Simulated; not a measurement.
# HgAs2O6, r2SCAN: a self-consistent calculation at fixed positions

Program: an electronic-structure code (development build), plane waves with its own PAW datasets. The cell is a slab in vacuum. It was generated, and needn't be a real material.

## Input

Lengths are in Å, energies in eV and positions fractional. Keys for the starting density, mixing and convergence are left out.

```yaml
crystal:
  lattice:
    - [9.847648, 0.0, 0.0]
    - [0.139763, -5.008924, 0.0]
    - [0.0, 0.0, 18.68976243]
  atoms:
    - { symbol: Hg, position: [0.674145, 0.547584, 0.54049446] }
    - { symbol: As, position: [0.425491, 0.10091, 0.46882242] }
    - { symbol: As, position: [0.293256, 0.562484, 0.51554659] }
    - { symbol: O, position: [0.124254, 0.418024, 0.49296001] }
    - { symbol: O, position: [0.271674, 0.874857, 0.45479444] }
    - { symbol: O, position: [0.985674, 0.903482, 0.54520556] }
    - { symbol: O, position: [0.454792, 0.738636, 0.51700847] }
    - { symbol: O, position: [0.582943, 0.184487, 0.47818454] }
    - { symbol: O, position: [0.369713, 0.224121, 0.53759635] }
kpoints:
  mp_grid: { grid: [2, 4, 1], shift: [0.5, 0.5, 0.0] }
magnetization:
  spin_polarized: false
scf:
  occupations: { method: gaussian, width: 0.0844 }
  lower_state_search: "off"
hamiltonian:
  pseudopotentials: { kind: paw }
  xc: r2scan
efield:
  axis: 3
  dipole_correction: true
basis:
  ecutwfc: 500
```

## Result

- Free energy: -26947.7486 eV per cell, -2994.1943 eV per atom (its zero depends on the PAW datasets)
- Energy extrapolated to zero smearing: -26947.7101 eV per cell
- Valence electrons: 86
- k-points at the start of the run: 4
- Spin: not polarised

Electrons near each atom are the smooth valence density's integral over a sphere (radii in Å: Hg 1.40, As 1.40, O 0.95). The spheres may overlap, only waves up to 11 Å⁻¹ are summed, and the values aren't ionic charges.

| Atom | Electrons |
|---|---|
| Hg 1 | 18.31 |
| As 2 | 16.57 |
| As 3 | 14.76 |
| O 4 | 5.36 |
| O 5 | 5.58 |
| O 6 | 5.11 |
| O 7 | 5.66 |
| O 8 | 5.75 |
| O 9 | 6.05 |

Long-wave Fourier components of the smooth valence density, as its integral over the cell times exp(-iG·r), in electrons:

| h k l | d, Å | Re | Im |
|---|---|---|---|
| 0 0 1 | 18.690 | -83.3 | 4.43 |
| 1 0 0 | 9.844 | -30.3 | -15.6 |
| 0 0 2 | 9.345 | 75.6 | -8.26 |
| 1 0 1 | 8.710 | 25.0 | 16.3 |
| 1 0 -1 | 8.710 | 33.9 | 14.8 |
| 1 0 2 | 6.777 | -18.9 | -16.5 |
| 1 0 -2 | 6.777 | -35.3 | -13.8 |
| 0 0 3 | 6.230 | -64.1 | 11.0 |
| 1 0 3 | 5.264 | 12.7 | 16.4 |
| 1 0 -3 | 5.264 | 34.2 | 12.7 |
| 0 1 0 | 5.009 | -10.7 | 1.55 |
| 2 0 0 | 4.922 | -5.48 | 3.39 |
| 0 1 1 | 4.838 | 7.65 | -8.04 |
| 0 1 -1 | 4.838 | 13.6 | 5.32 |

This state isn't known to be the ground state.
